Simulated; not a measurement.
# CHf, r2SCAN0: a self-consistent calculation at fixed positions

Program: an electronic-structure code (development build), plane waves with its own PAW datasets. The cell matches entry 9008641 of the Crystallography Open Database, at 1.188 times its volume per atom.

## Input

Lengths are in Å, energies in eV and positions fractional. Keys for the starting density, mixing and convergence are left out.

```yaml
crystal:
  lattice:
    - [0.0, 2.360512, 2.360512]
    - [2.360512, 0.0, 2.360512]
    - [2.360512, 2.360512, 0.0]
  atoms:
    - { symbol: C, position: [0.0, 0.0, 0.0] }
    - { symbol: Hf, position: [0.5, 0.5, 0.5] }
kpoints:
  mp_grid: { grid: [4, 4, 4], shift: [0, 0, 0] }
magnetization:
  spin_polarized: false
scf:
  occupations: { method: fermi_dirac }
hamiltonian:
  pseudopotentials: { kind: paw }
  xc: r2scan0
basis:
  ecutwfc: 500
```

## Result

The hybrid ran on the mesh above. Its free energy and density were then corrected to a 7×7×7 mesh, by adding the change that an r2SCAN run showed between the two meshes.

- Free energy: -15982.3391 eV per cell, -7991.1696 eV per atom (its zero depends on the PAW datasets)
- Valence electrons: 30
- k-points at the start of the run: 8
- Spin: not polarised

Electrons near each atom are the smooth valence density's integral over a sphere (radii in Å: C 1.06, Hf 1.40). The spheres may overlap, only waves up to 11 Å⁻¹ are summed, and the values aren't ionic charges.

| Atom | Electrons |
|---|---|
| C 1 | 3.90 |
| Hf 2 | 24.07 |

Long-wave Fourier components of the smooth valence density, as its integral over the cell times exp(-iG·r), in electrons:

| h k l | d, Å | Re | Im |
|---|---|---|---|
| 0 0 1 | 2.726 | -14.0 | 0.00 |
| 0 1 0 | 2.726 | -14.0 | 0.00 |
| 1 0 0 | 2.726 | -14.0 | 0.00 |
| 1 1 1 | 2.726 | -14.0 | 0.00 |
| 0 1 1 | 2.361 | 16.2 | 0.00 |
| 1 0 1 | 2.361 | 16.2 | 0.00 |
| 1 1 0 | 2.361 | 16.2 | 0.00 |
| 0 1 -1 | 1.669 | 10.1 | 0.00 |
| 1 0 -1 | 1.669 | 10.1 | 0.00 |
| 1 1 2 | 1.669 | 10.1 | 0.00 |
| 1 -1 0 | 1.669 | 10.1 | 0.00 |
| 1 2 1 | 1.669 | 10.1 | 0.00 |
| 2 1 1 | 1.669 | 10.1 | 0.00 |
| 0 1 2 | 1.423 | -6.79 | 0.00 |

This state isn't known to be the ground state.
